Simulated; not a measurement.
# COSe, r2SCAN: a self-consistent calculation at fixed positions

Program: an electronic-structure code (development build), plane waves with its own PAW datasets. The system is an isolated atom, molecule or cluster in a periodic box.

## Input

Lengths are in Å, energies in eV and positions fractional. Keys for the starting density, mixing and convergence are left out.

```yaml
crystal:
  lattice:
    - [8.992979, 0.0, 0.0]
    - [0.0, 9.063241, 0.0]
    - [0.0, 0.0, 9.377379]
  atoms:
    - { symbol: C, position: [0.51286921, 0.49268799, 0.509983224] }
    - { symbol: O, position: [0.580965988, 0.415785471, 0.598143143] }
    - { symbol: Se, position: [0.419034012, 0.584214529, 0.401856857] }
kpoints:
  mp_grid: { grid: [1, 1, 1], shift: [0.0, 0.0, 0.0] }
magnetization:
  spin_polarized: false
scf:
  occupations: { method: methfessel_paxton, width: 0.0234 }
  lower_state_search: "off"
hamiltonian:
  pseudopotentials: { kind: paw }
  xc: r2scan
basis:
  ecutwfc: 500
```

## Result

- Free energy: -6295.9372 eV per cell, -2098.6457 eV per atom (its zero depends on the PAW datasets)
- Energy extrapolated to zero smearing: -6295.9372 eV per cell
- Valence electrons: 26
- k-points at the start of the run: 1
- Spin: not polarised

Electrons near each atom are the smooth valence density's integral over a sphere (radii in Å: C 1.06, O 0.95, Se 1.40). The spheres may overlap, only waves up to 11 Å⁻¹ are summed, and the values aren't ionic charges.

| Atom | Electrons |
|---|---|
| C 1 | 4.96 |
| O 2 | 5.84 |
| Se 3 | 15.66 |

Long-wave Fourier components of the smooth valence density, as its integral over the cell times exp(-iG·r), in electrons:

| h k l | d, Å | Re | Im |
|---|---|---|---|
| 0 0 1 | 9.377 | -20.9 | -5.09 |
| 0 1 0 | 9.063 | -21.8 | 4.46 |
| 1 0 0 | 8.993 | -22.0 | -4.16 |
| 0 1 1 | 6.517 | 23.5 | 0.70 |
| 0 1 -1 | 6.517 | 11.7 | -7.64 |
| 1 0 1 | 6.491 | 12.1 | 7.45 |
| 1 0 -1 | 6.491 | 23.5 | -1.00 |
| 1 1 0 | 6.384 | 23.5 | -0.30 |
| 1 -1 0 | 6.384 | 13.6 | 7.10 |
| 1 1 1 | 5.277 | -19.2 | -4.34 |
| 1 1 -1 | 5.277 | -18.7 | 4.84 |
| 1 -1 1 | 5.277 | -1.48 | -7.84 |
| 1 -1 -1 | 5.277 | -20.8 | -3.18 |
| 0 0 2 | 4.689 | 9.20 | 7.22 |

This state isn't known to be the ground state.
